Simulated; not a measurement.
# BePd, PBEsol: a self-consistent calculation at fixed positions

Program: an electronic-structure code (development build), plane waves with its own PAW datasets. The cell is a known structure type with other elements put in, at an estimated volume. It was generated, and needn't be a real material.

## Input

Lengths are in Å, energies in eV and positions fractional. Keys for the starting density, mixing and convergence are left out.

```yaml
crystal:
  lattice:
    - [0.0, 2.20246292, 2.20246292]
    - [2.20246292, 0.0, 2.20246292]
    - [2.20246292, 2.20246292, 0.0]
  atoms:
    - { symbol: Be, position: [0.0, 0.0, 0.0] }
    - { symbol: Pd, position: [0.5, 0.5, 0.5] }
kpoints:
  mp_grid: { grid: [7, 7, 7], shift: [0.0, 0.0, 0.0] }
magnetization:
  spin_polarized: false
scf:
  occupations: { method: fermi_dirac }
  lower_state_search: "off"
hamiltonian:
  pseudopotentials: { kind: paw }
  xc: pbesol
basis:
  ecutwfc: 420
```

## Result

- Free energy: -6997.2751 eV per cell, -3498.6376 eV per atom (its zero depends on the PAW datasets)
- Energy extrapolated to zero smearing: -6997.2621 eV per cell
- Valence electrons: 20
- k-points at the start of the run: 20
- Spin: not polarised

Electrons near each atom are the smooth valence density's integral over a sphere (radii in Å: Be 1.31, Pd 1.40). The spheres may overlap, only waves up to 11 Å⁻¹ are summed, and the values aren't ionic charges.

| Atom | Electrons |
|---|---|
| Be 1 | 2.85 |
| Pd 2 | 17.67 |

Long-wave Fourier components of the smooth valence density, as its integral over the cell times exp(-iG·r), in electrons:

| h k l | d, Å | Re | Im |
|---|---|---|---|
| 0 0 1 | 2.543 | -9.66 | 0.00 |
| 0 1 0 | 2.543 | -9.66 | 0.00 |
| 1 0 0 | 2.543 | -9.66 | 0.00 |
| 1 1 1 | 2.543 | -9.66 | 0.00 |
| 0 1 1 | 2.203 | 8.55 | 0.00 |
| 1 0 1 | 2.203 | 8.55 | 0.00 |
| 1 1 0 | 2.203 | 8.55 | 0.00 |
| 0 1 -1 | 1.557 | 4.56 | 0.00 |
| 1 0 -1 | 1.557 | 4.56 | 0.00 |
| 1 1 2 | 1.557 | 4.56 | 0.00 |
| 1 2 1 | 1.557 | 4.56 | 0.00 |
| 1 -1 0 | 1.557 | 4.56 | 0.00 |
| 2 1 1 | 1.557 | 4.56 | 0.00 |
| 0 1 2 | 1.328 | -3.04 | 0.00 |

This state isn't known to be the ground state.
